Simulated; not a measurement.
# Na4I4, r2SCAN50: a self-consistent calculation at fixed positions

Program: an electronic-structure code (development build), plane waves with its own PAW datasets. The cell is strained, with displaced atoms. It was generated, and needn't be a real material.

## Input

Lengths are in Å, energies in eV and positions fractional. Keys for the starting density, mixing and convergence are left out.

```yaml
crystal:
  lattice:
    - [7.234977, -0.000337, 8.7e-05]
    - [-0.000256, 7.253477, 0.00015]
    - [-0.00086, -0.001665, 7.449975]
  atoms:
    - { symbol: Na, position: [0.23536, 0.249214, 0.302439] }
    - { symbol: Na, position: [0.744777, 0.72153, 0.261749] }
    - { symbol: Na, position: [0.282362, 0.76257, 0.716122] }
    - { symbol: Na, position: [0.773091, 0.262259, 0.756813] }
    - { symbol: I, position: [0.513214, 0.471953, 0.019848] }
    - { symbol: I, position: [0.48665, 0.028853, 0.497408] }
    - { symbol: I, position: [0.999567, 0.505596, 0.517037] }
    - { symbol: I, position: [0.9988, 0.981434, 0.004216] }
kpoints:
  mp_grid: { grid: [2, 2, 1], shift: [0, 0, 0] }
magnetization:
  spin_polarized: false
scf:
  occupations: { method: cold, width: 0.063 }
hamiltonian:
  pseudopotentials: { kind: paw }
  xc: r2scan50
basis:
  ecutwfc: 500
```

## Result

The hybrid ran on the mesh above. Its free energy and density were then corrected to a 3×3×3 mesh, by adding the change that an r2SCAN run showed between the two meshes.

- Free energy: -36077.0675 eV per cell, -4509.6334 eV per atom (its zero depends on the PAW datasets)
- Valence electrons: 104
- k-points at the start of the run: 4
- Spin: not polarised

Electrons near each atom are the smooth valence density's integral over a sphere (radii in Å: Na 1.40, I 1.40). The spheres may overlap, only waves up to 11 Å⁻¹ are summed, and the values aren't ionic charges.

| Atom | Electrons |
|---|---|
| Na 1 | 8.21 |
| Na 2 | 8.15 |
| Na 3 | 8.16 |
| Na 4 | 8.17 |
| I 5 | 15.14 |
| I 6 | 15.17 |
| I 7 | 15.17 |
| I 8 | 15.13 |

Long-wave Fourier components of the smooth valence density, as its integral over the cell times exp(-iG·r), in electrons:

| h k l | d, Å | Re | Im |
|---|---|---|---|
| 0 0 1 | 7.450 | -4.55 | -0.69 |
| 0 1 0 | 7.253 | -1.47 | -3.33 |
| 1 0 0 | 7.235 | 0.13 | 0.26 |
| 0 1 -1 | 5.198 | 0.21 | 0.27 |
| 0 1 1 | 5.197 | 0.38 | 2.22 |
| 1 0 -1 | 5.191 | 0.05 | 4.01 |
| 1 0 1 | 5.190 | 0.65 | 8.63 |
| 1 -1 0 | 5.123 | -0.09 | -8.41 |
| 1 1 0 | 5.122 | -0.40 | -1.34 |
| 1 1 -1 | 4.221 | 51.4 | -23.3 |
| 1 -1 1 | 4.221 | 46.5 | -32.9 |
| 1 -1 -1 | 4.221 | 51.1 | 30.7 |
| 1 1 1 | 4.220 | 54.5 | 27.0 |
| 0 0 2 | 3.725 | 20.8 | -2.65 |

This state isn't known to be the ground state.
